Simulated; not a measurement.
# RbScSe2, PBE0: a self-consistent calculation at fixed positions

Program: an electronic-structure code (development build), plane waves with its own PAW datasets. The cell is a known structure type with other elements put in, then strained and with its atoms displaced. It was generated, and needn't be a real material.

## Input

Lengths are in Å, energies in eV and positions fractional. Keys for the starting density, mixing and convergence are left out.

```yaml
crystal:
  lattice:
    - [1.903282, 3.374699, -0.0518]
    - [-1.894347, 3.36954, -0.027029]
    - [-0.051823, -2.33782, 7.684882]
  atoms:
    - { symbol: Rb, position: [0.958883, 0.012136, 0.022908] }
    - { symbol: Sc, position: [0.495189, 0.537504, 0.515016] }
    - { symbol: Se, position: [0.168519, 0.26013, 0.691593] }
    - { symbol: Se, position: [0.76879, 0.81475, 0.308424] }
kpoints:
  mp_grid: { grid: [3, 3, 1], shift: [0, 0, 0] }
magnetization:
  spin_polarized: false
scf:
  occupations: { method: fermi_dirac }
hamiltonian:
  pseudopotentials: { kind: paw }
  xc: pbe0
basis:
  ecutwfc: 420
```

## Result

The hybrid ran on the mesh above. Its free energy and density were then corrected to a 6×6×3 mesh, by adding the change that a PBE run showed between the two meshes.

- Free energy: -16353.2614 eV per cell, -4088.3153 eV per atom (its zero depends on the PAW datasets)
- Valence electrons: 52
- k-points at the start of the run: 5
- Spin: not polarised

Electrons near each atom are the smooth valence density's integral over a sphere (radii in Å: Rb 1.40, Sc 1.40, Se 1.40). The spheres may overlap, only waves up to 11 Å⁻¹ are summed, and the values aren't ionic charges.

| Atom | Electrons |
|---|---|
| Rb 1 | 7.53 |
| Sc 2 | 9.59 |
| Se 3 | 15.29 |
| Se 4 | 15.22 |

Long-wave Fourier components of the smooth valence density, as its integral over the cell times exp(-iG·r), in electrons:

| h k l | d, Å | Re | Im |
|---|---|---|---|
| 0 0 1 | 7.657 | -12.9 | -0.22 |
| 0 0 2 | 3.828 | -6.29 | -2.89 |
| 1 1 -1 | 3.347 | -5.05 | 2.39 |
| 0 1 0 | 3.272 | 2.00 | 0.28 |
| 1 0 0 | 3.268 | 4.88 | 2.41 |
| 1 1 0 | 3.215 | -9.31 | 0.24 |
| 1 0 -1 | 3.202 | -11.7 | -1.90 |
| 0 1 -1 | 3.177 | -10.8 | 4.59 |
| 1 1 -2 | 2.938 | 30.8 | 0.91 |
| 0 1 1 | 2.864 | 27.3 | -7.02 |
| 1 0 1 | 2.841 | 25.8 | 3.30 |
| 1 0 -2 | 2.716 | 5.65 | 2.27 |
| 1 1 1 | 2.688 | 13.4 | 1.25 |
| 0 1 -2 | 2.683 | 8.31 | -1.52 |

This state isn't known to be the ground state.
